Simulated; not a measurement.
# Bi4I4S4, a composed functional: a self-consistent calculation at fixed positions

Program: an electronic-structure code (development build), plane waves with its own PAW datasets. The cell is disordered. It was generated, and needn't be a real material.

## Input

Lengths are in Å, energies in eV and positions fractional. Keys for the starting density, mixing and convergence are left out.

```yaml
crystal:
  lattice:
    - [6.368841, 0.747752, 0.519553]
    - [-0.909781, 8.45044, 0.511937]
    - [-1.125848, 1.480206, 7.044743]
  atoms:
    - { symbol: Bi, position: [0.234995, 0.553562, 0.649913] }
    - { symbol: Bi, position: [0.612773, 0.249091, 0.726177] }
    - { symbol: Bi, position: [0.649861, 0.301883, 0.243366] }
    - { symbol: Bi, position: [0.567469, 0.937165, 0.137846] }
    - { symbol: I, position: [0.105652, 0.498108, 0.21665] }
    - { symbol: I, position: [0.163886, 0.844056, 0.878048] }
    - { symbol: I, position: [0.233207, 0.108177, 0.456667] }
    - { symbol: I, position: [0.73911, 0.913559, 0.588985] }
    - { symbol: S, position: [0.634341, 0.650469, 0.952072] }
    - { symbol: S, position: [0.690987, 0.606088, 0.446067] }
    - { symbol: S, position: [0.037326, 0.83374, 0.306806] }
    - { symbol: S, position: [0.001063, 0.132589, 0.013352] }
kpoints:
  mp_grid: { grid: [3, 3, 3], shift: [0.0, 0.0, 0.5] }
magnetization:
  spin_polarized: false
scf:
  occupations: { method: gaussian, width: 0.0463 }
  lower_state_search: "off"
hamiltonian:
  pseudopotentials: { kind: paw }
  xc: { exchange: r2scan, correlation: pbe }
basis:
  ecutwfc: 500
```

## Result

- Free energy: -83363.7909 eV per cell, -6946.9826 eV per atom (its zero depends on the PAW datasets)
- Energy extrapolated to zero smearing: -83363.7864 eV per cell
- Valence electrons: 152
- k-points at the start of the run: 14
- Spin: not polarised

Electrons near each atom are the smooth valence density's integral over a sphere (radii in Å: Bi 1.40, I 1.40, S 1.32). The spheres may overlap, only waves up to 11 Å⁻¹ are summed, and the values aren't ionic charges.

| Atom | Electrons |
|---|---|
| Bi 1 | 12.46 |
| Bi 2 | 12.57 |
| Bi 3 | 12.50 |
| Bi 4 | 12.46 |
| I 5 | 14.98 |
| I 6 | 14.98 |
| I 7 | 14.99 |
| I 8 | 14.98 |
| S 9 | 5.02 |
| S 10 | 5.00 |
| S 11 | 5.00 |
| S 12 | 5.01 |

Long-wave Fourier components of the smooth valence density, as its integral over the cell times exp(-iG·r), in electrons:

| h k l | d, Å | Re | Im |
|---|---|---|---|
| 0 1 0 | 8.180 | 13.0 | 2.90 |
| 0 0 1 | 6.991 | -10.6 | -5.30 |
| 1 0 0 | 6.422 | -2.59 | -3.52 |
| 0 1 1 | 6.237 | -12.2 | 16.6 |
| 1 1 0 | 5.126 | 0.92 | 22.1 |
| 1 -1 0 | 4.980 | -14.4 | -3.41 |
| 1 0 -1 | 4.871 | -0.73 | 4.31 |
| 0 1 -1 | 4.708 | 8.22 | 1.19 |
| 1 0 1 | 4.600 | 4.74 | -4.51 |
| 1 -1 -1 | 4.540 | -19.2 | -7.45 |
| 1 1 1 | 4.412 | 2.43 | 12.7 |
| 0 2 0 | 4.090 | 10.4 | 9.43 |
| 0 2 1 | 4.054 | -6.34 | 1.35 |
| 1 1 -1 | 3.903 | 22.7 | -27.5 |

This state isn't known to be the ground state.
